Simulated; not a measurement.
# W4Cd4O16, a composed functional: a self-consistent calculation at fixed positions

Program: an electronic-structure code (development build), plane waves with its own PAW datasets. The cell is disordered. It was generated, and needn't be a real material.

## Input

Lengths are in Å, energies in eV and positions fractional. Keys for the starting density, mixing and convergence are left out.

```yaml
crystal:
  lattice:
    - [7.408847, 0.841669, 1.372654]
    - [0.04987, 6.585431, 1.175746]
    - [-1.055714, -1.050658, 6.443469]
  atoms:
    - { symbol: W, position: [0.964106, 0.420143, 0.027263] }
    - { symbol: W, position: [0.490308, 0.803506, 0.618044] }
    - { symbol: W, position: [0.338418, 0.44001, 0.822296] }
    - { symbol: W, position: [0.967521, 0.580318, 0.56872] }
    - { symbol: Cd, position: [0.499678, 0.035838, 0.007448] }
    - { symbol: Cd, position: [0.870361, 0.000175, 0.099177] }
    - { symbol: Cd, position: [0.161684, 0.934861, 0.387226] }
    - { symbol: Cd, position: [0.797463, 0.024111, 0.541395] }
    - { symbol: O, position: [0.185518, 0.247815, 0.560163] }
    - { symbol: O, position: [0.303759, 0.786536, 0.987894] }
    - { symbol: O, position: [0.970884, 0.253095, 0.393307] }
    - { symbol: O, position: [0.165728, 0.074265, 0.783259] }
    - { symbol: O, position: [0.697805, 0.717982, 0.048904] }
    - { symbol: O, position: [0.70376, 0.523205, 0.257135] }
    - { symbol: O, position: [0.65022, 0.330305, 0.07054] }
    - { symbol: O, position: [0.490097, 0.252702, 0.295522] }
    - { symbol: O, position: [0.103054, 0.720375, 0.117382] }
    - { symbol: O, position: [0.163991, 0.796592, 0.748219] }
    - { symbol: O, position: [0.251971, 0.567517, 0.306417] }
    - { symbol: O, position: [0.698611, 0.52785, 0.796494] }
    - { symbol: O, position: [0.491039, 0.185059, 0.572027] }
    - { symbol: O, position: [0.658523, 0.463393, 0.525427] }
    - { symbol: O, position: [0.750918, 0.245977, 0.821544] }
    - { symbol: O, position: [0.186728, 0.09951, 0.064584] }
kpoints:
  mp_grid: { grid: [3, 3, 3], shift: [0.0, 0.0, 0.5] }
magnetization:
  spin_polarized: false
scf:
  occupations: { method: fermi_dirac }
  lower_state_search: "off"
hamiltonian:
  pseudopotentials: { kind: paw }
  xc: { exchange: { rpbe: 0.4, b88: 0.6 }, correlation: pbe }
total_charge: 1
basis:
  ecutwfc: 420
```

## Result

- Free energy: -83771.7291 eV per cell, -3490.4887 eV per atom (its zero depends on the PAW datasets)
- Energy extrapolated to zero smearing: -83771.4284 eV per cell
- Valence electrons: 231
- k-points at the start of the run: 14
- Spin: not polarised

Electrons near each atom are the smooth valence density's integral over a sphere (radii in Å: W 1.40, Cd 1.40, O 0.95). The spheres may overlap, only waves up to 11 Å⁻¹ are summed, and the values aren't ionic charges.

| Atom | Electrons |
|---|---|
| W 1 | 11.57 |
| W 2 | 11.69 |
| W 3 | 11.60 |
| W 4 | 11.60 |
| Cd 5 | 18.62 |
| Cd 6 | 18.57 |
| Cd 7 | 18.64 |
| Cd 8 | 18.64 |
| O 9 | 5.30 |
| O 10 | 5.32 |
| O 11 | 5.41 |
| O 12 | 5.26 |
| O 13 | 5.33 |
| O 14 | 5.26 |
| O 15 | 5.31 |
| O 16 | 5.24 |
| O 17 | 5.36 |
| O 18 | 5.33 |
| O 19 | 5.23 |
| O 20 | 5.32 |
| O 21 | 5.32 |
| O 22 | 5.30 |
| O 23 | 5.39 |
| O 24 | 5.39 |

Long-wave Fourier components of the smooth valence density, as its integral over the cell times exp(-iG·r), in electrons:

| h k l | d, Å | Re | Im |
|---|---|---|---|
| 1 0 0 | 7.498 | 9.95 | 6.24 |
| 0 1 0 | 6.615 | 30.5 | -6.41 |
| 0 0 1 | 6.613 | 5.33 | 0.58 |
| 1 1 0 | 5.372 | 15.5 | 2.15 |
| 1 0 1 | 4.961 | -8.67 | -13.6 |
| 1 0 -1 | 4.958 | -13.2 | 19.9 |
| 0 1 1 | 4.708 | 0.45 | -17.9 |
| 0 1 -1 | 4.646 | 0.75 | 8.08 |
| 1 -1 0 | 4.631 | -12.4 | -8.53 |
| 1 1 1 | 4.193 | -8.10 | -9.57 |
| 1 1 -1 | 4.146 | -12.9 | 13.5 |
| 1 -1 -1 | 3.809 | -1.74 | 4.69 |
| 1 -1 1 | 3.778 | -21.0 | -3.99 |
| 2 0 0 | 3.749 | -8.76 | -5.18 |

This state isn't known to be the ground state.
